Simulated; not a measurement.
# Sn2Ni2Ru2, PBE: a self-consistent calculation at fixed positions

Program: an electronic-structure code (development build), plane waves with its own PAW datasets. The cell is a known structure type with other elements put in, then strained and with its atoms displaced. It was generated, and needn't be a real material.

## Input

Lengths are in Å, energies in eV and positions fractional. Keys for the starting density, mixing and convergence are left out.

```yaml
crystal:
  lattice:
    - [2.061013, 3.573593, 0.000603]
    - [-2.057125, 3.571348, -0.000398]
    - [0.001265, 0.000149, 5.206855]
  atoms:
    - { symbol: Sn, position: [0.26766, 0.369288, 0.234924] }
    - { symbol: Sn, position: [0.683113, 0.674287, 0.761517] }
    - { symbol: Ni, position: [0.32759, 0.342855, 0.733467] }
    - { symbol: Ni, position: [0.663563, 0.674951, 0.247468] }
    - { symbol: Ru, position: [0.048336, 0.987948, 0.985352] }
    - { symbol: Ru, position: [0.978321, 0.032016, 0.498545] }
kpoints:
  mp_grid: { grid: [5, 5, 4], shift: [0.0, 0.0, 0.5] }
magnetization:
  spin_polarized: false
scf:
  occupations: { method: fermi_dirac }
  lower_state_search: "off"
hamiltonian:
  pseudopotentials: { kind: paw }
  xc: pbe
basis:
  ecutwfc: 420
```

## Result

- Free energy: -35482.8651 eV per cell, -5913.8109 eV per atom (its zero depends on the PAW datasets)
- Energy extrapolated to zero smearing: -35482.7799 eV per cell
- Valence electrons: 96
- k-points at the start of the run: 50
- Spin: not polarised

Electrons near each atom are the smooth valence density's integral over a sphere (radii in Å: Sn 1.40, Ni 1.38, Ru 1.40). The spheres may overlap, only waves up to 11 Å⁻¹ are summed, and the values aren't ionic charges.

| Atom | Electrons |
|---|---|
| Sn 1 | 13.07 |
| Sn 2 | 13.01 |
| Ni 3 | 18.38 |
| Ni 4 | 18.43 |
| Ru 5 | 15.65 |
| Ru 6 | 15.51 |

Long-wave Fourier components of the smooth valence density, as its integral over the cell times exp(-iG·r), in electrons:

| h k l | d, Å | Re | Im |
|---|---|---|---|
| 0 0 1 | 5.207 | 0.42 | 1.04 |
| 1 1 0 | 3.572 | -4.78 | -3.06 |
| 1 0 0 | 3.570 | 2.35 | -2.99 |
| 0 1 0 | 3.566 | -3.41 | 0.92 |
| 1 1 1 | 2.946 | -11.4 | -1.17 |
| 1 1 -1 | 2.946 | 10.2 | -4.52 |
| 1 0 1 | 2.945 | 8.35 | -3.94 |
| 1 0 -1 | 2.944 | -8.68 | -2.02 |
| 0 1 -1 | 2.943 | -10.2 | 2.67 |
| 0 1 1 | 2.942 | 10.3 | 5.30 |
| 0 0 2 | 2.603 | -22.5 | -1.65 |
| 1 1 2 | 2.104 | 33.6 | 0.92 |
| 1 1 -2 | 2.104 | 26.8 | -4.45 |
| 1 0 2 | 2.104 | 22.4 | 1.71 |

This state isn't known to be the ground state.
